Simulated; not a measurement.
# Hf2Zn4, r2SCAN: a self-consistent calculation at fixed positions

Program: an electronic-structure code (development build), plane waves with its own PAW datasets. The cell matches entry 7221109 of the Crystallography Open Database, at 1.014 times its volume per atom.

## Input

Lengths are in Å, energies in eV and positions fractional. Keys for the starting density, mixing and convergence are left out.

```yaml
crystal:
  lattice:
    - [0.0, 3.67669, 3.67669]
    - [3.67669, 0.0, 3.67669]
    - [3.67669, 3.67669, 0.0]
  atoms:
    - { symbol: Hf, position: [0.0, 0.0, 0.0] }
    - { symbol: Hf, position: [0.25, 0.25, 0.25] }
    - { symbol: Zn, position: [0.625, 0.625, 0.625] }
    - { symbol: Zn, position: [0.125, 0.625, 0.625] }
    - { symbol: Zn, position: [0.625, 0.625, 0.125] }
    - { symbol: Zn, position: [0.625, 0.125, 0.625] }
kpoints:
  mp_grid: { grid: [4, 4, 4], shift: [0.0, 0.0, 0.0] }
magnetization:
  spin_polarized: false
scf:
  occupations: { method: methfessel_paxton, width: 0.0165 }
  lower_state_search: "off"
hamiltonian:
  pseudopotentials: { kind: paw }
  xc: r2scan
basis:
  ecutwfc: 500
```

## Result

- Free energy: -44770.2379 eV per cell, -7461.7063 eV per atom (its zero depends on the PAW datasets)
- Energy extrapolated to zero smearing: -44770.2376 eV per cell
- Valence electrons: 100
- k-points at the start of the run: 8
- Spin: not polarised

Electrons near each atom are the smooth valence density's integral over a sphere (radii in Å: Hf 1.40, Zn 1.40). The spheres may overlap, only waves up to 11 Å⁻¹ are summed, and the values aren't ionic charges.

| Atom | Electrons |
|---|---|
| Hf 1 | 23.87 |
| Hf 2 | 23.87 |
| Zn 3 | 11.54 |
| Zn 4 | 11.54 |
| Zn 5 | 11.54 |
| Zn 6 | 11.54 |

Long-wave Fourier components of the smooth valence density, as its integral over the cell times exp(-iG·r), in electrons:

| h k l | d, Å | Re | Im |
|---|---|---|---|
| 0 0 1 | 4.245 | 6.84 | -6.84 |
| 0 1 0 | 4.245 | 6.84 | -6.84 |
| 1 0 0 | 4.245 | 6.84 | -6.84 |
| 1 1 1 | 4.245 | 6.84 | 6.84 |
| 0 1 -1 | 2.600 | 31.1 | 0.00 |
| 1 0 -1 | 2.600 | 31.1 | 0.00 |
| 1 1 2 | 2.600 | 31.1 | 0.00 |
| 1 2 1 | 2.600 | 31.1 | 0.00 |
| 1 -1 0 | 2.600 | 31.1 | 0.00 |
| 2 1 1 | 2.600 | 31.1 | 0.00 |
| 0 1 2 | 2.217 | 23.3 | 23.3 |
| 0 2 1 | 2.217 | 23.3 | 23.3 |
| 1 0 2 | 2.217 | 23.3 | 23.3 |
| 1 1 -1 | 2.217 | 23.3 | -23.3 |

This state isn't known to be the ground state.
